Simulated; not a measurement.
# Ho4P4, PBE: a self-consistent calculation at fixed positions

Program: an electronic-structure code (development build), plane waves with its own PAW datasets. The cell is a known structure type with other elements put in, at an estimated volume. It was generated, and needn't be a real material.

## Input

Lengths are in Å, energies in eV and positions fractional. Keys for the starting density, mixing and convergence are left out.

```yaml
crystal:
  lattice:
    - [5.5815, 0.0, 0.0]
    - [0.571691, 5.948153, 0.0]
    - [1.19029, 2.224814, 5.680643]
  atoms:
    - { symbol: Ho, position: [0.236, 0.1484, 0.0772] }
    - { symbol: Ho, position: [0.764, 0.8516, 0.9228] }
    - { symbol: Ho, position: [0.6738, 0.3014, 0.3494] }
    - { symbol: Ho, position: [0.3262, 0.6986, 0.6506] }
    - { symbol: P, position: [0.1354, 0.244, 0.5683] }
    - { symbol: P, position: [0.8646, 0.756, 0.4317] }
    - { symbol: P, position: [0.2098, 0.6086, 0.1951] }
    - { symbol: P, position: [0.7902, 0.3914, 0.8049] }
kpoints:
  mp_grid: { grid: [4, 3, 3], shift: [0.0, 0.0, 0.5] }
magnetization:
  spin_polarized: false
scf:
  occupations: { method: methfessel_paxton, width: 0.0669 }
  lower_state_search: "off"
hamiltonian:
  pseudopotentials: { kind: paw }
  xc: pbe
basis:
  ecutwfc: 420
```

## Result

- Free energy: -48295.0224 eV per cell, -6036.8778 eV per atom (its zero depends on the PAW datasets)
- Energy extrapolated to zero smearing: -48295.0115 eV per cell
- Valence electrons: 104
- k-points at the start of the run: 19
- Spin: not polarised

Electrons near each atom are the smooth valence density's integral over a sphere (radii in Å: Ho 1.40, P 1.39). The spheres may overlap, only waves up to 11 Å⁻¹ are summed, and the values aren't ionic charges.

| Atom | Electrons |
|---|---|
| Ho 1 | 18.94 |
| Ho 2 | 18.94 |
| Ho 3 | 18.93 |
| Ho 4 | 18.93 |
| P 5 | 4.43 |
| P 6 | 4.43 |
| P 7 | 4.42 |
| P 8 | 4.42 |

Long-wave Fourier components of the smooth valence density, as its integral over the cell times exp(-iG·r), in electrons:

| h k l | d, Å | Re | Im |
|---|---|---|---|
| 0 0 1 | 5.681 | 6.53 | 0.00 |
| 0 1 0 | 5.538 | 4.55 | 0.00 |
| 1 0 0 | 5.476 | -6.62 | 0.00 |
| 0 1 1 | 4.975 | -10.1 | 0.00 |
| 1 0 1 | 4.324 | 13.1 | 0.00 |
| 1 1 1 | 4.043 | -34.4 | 0.00 |
| 1 1 0 | 3.946 | 5.99 | 0.00 |
| 1 -1 0 | 3.844 | 4.91 | 0.00 |
| 1 0 -1 | 3.647 | 3.22 | 0.00 |
| 1 -1 -1 | 3.404 | 52.5 | 0.00 |
| 0 1 -1 | 3.395 | 48.4 | 0.00 |
| 0 1 2 | 3.013 | 19.4 | 0.00 |
| 1 -1 1 | 3.001 | 6.68 | 0.00 |
| 0 2 1 | 2.949 | 7.21 | 0.00 |

This state isn't known to be the ground state.
